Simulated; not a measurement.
# Co4Ta2Ga2, PBE: a self-consistent calculation at fixed positions

Program: an electronic-structure code (development build), plane waves with its own PAW datasets. The cell is strained, with displaced atoms. It was generated, and needn't be a real material.

## Input

Lengths are in Å, energies in eV and positions fractional. Keys for the starting density, mixing and convergence are left out.

```yaml
crystal:
  lattice:
    - [-3.159639, 0.025287, 2.894173]
    - [3.200474, 0.109488, 2.935008]
    - [0.084201, 5.843447, 0.134775]
  atoms:
    - { symbol: Co, position: [0.000673, 0.534259, 0.257784] }
    - { symbol: Co, position: [0.528883, 0.031413, 0.729113] }
    - { symbol: Co, position: [0.970958, 0.503976, 0.75628] }
    - { symbol: Co, position: [0.479561, 0.003933, 0.258307] }
    - { symbol: Ta, position: [0.015107, 0.987487, 0.492354] }
    - { symbol: Ta, position: [0.502077, 0.520977, 0.012548] }
    - { symbol: Ga, position: [0.039065, 0.039379, 0.967663] }
    - { symbol: Ga, position: [0.496027, 0.456221, 0.525451] }
kpoints:
  mp_grid: { grid: [4, 4, 3], shift: [0.5, 0.5, 0.0] }
magnetization:
  spin_polarized: false
scf:
  occupations: { method: fermi_dirac }
  lower_state_search: "off"
hamiltonian:
  pseudopotentials: { kind: paw }
  xc: pbe
basis:
  ecutwfc: 420
```

## Result

- Free energy: -47936.6695 eV per cell, -5992.0837 eV per atom (its zero depends on the PAW datasets)
- Energy extrapolated to zero smearing: -47936.5518 eV per cell
- Valence electrons: 120
- k-points at the start of the run: 24
- Spin: not polarised

Electrons near each atom are the smooth valence density's integral over a sphere (radii in Å: Co 1.39, Ta 1.40, Ga 1.40). The spheres may overlap, only waves up to 11 Å⁻¹ are summed, and the values aren't ionic charges.

| Atom | Electrons |
|---|---|
| Co 1 | 16.96 |
| Co 2 | 17.17 |
| Co 3 | 17.07 |
| Co 4 | 17.01 |
| Ta 5 | 11.43 |
| Ta 6 | 11.30 |
| Ga 7 | 12.39 |
| Ga 8 | 12.57 |

Long-wave Fourier components of the smooth valence density, as the integral over the cell of the density times exp(-iG·r), in electrons:

| h k l | d, Å | Re | Im |
|---|---|---|---|
| 0 0 1 | 5.837 | -3.13 | 2.75 |
| 0 1 0 | 4.322 | 0.20 | -3.37 |
| 1 0 0 | 4.268 | -0.23 | -0.26 |
| 0 1 1 | 3.564 | 6.89 | 0.90 |
| 1 0 1 | 3.471 | -0.13 | -0.80 |
| 1 0 -1 | 3.420 | 12.3 | -1.96 |
| 0 1 -1 | 3.389 | -4.59 | 0.91 |
| 1 -1 0 | 3.179 | -19.0 | -10.4 |
| 0 0 2 | 2.919 | -20.0 | 0.59 |
| 1 1 0 | 2.912 | -19.5 | 1.48 |
| 1 -1 -1 | 2.824 | 3.94 | 1.80 |
| 1 -1 1 | 2.760 | 1.20 | 6.29 |
| 1 1 1 | 2.655 | 0.59 | -5.03 |
| 1 1 -1 | 2.559 | 2.14 | -10.4 |

This state isn't known to be the ground state. Spin polarisation was switched off, and a magnetic state may lie much lower.
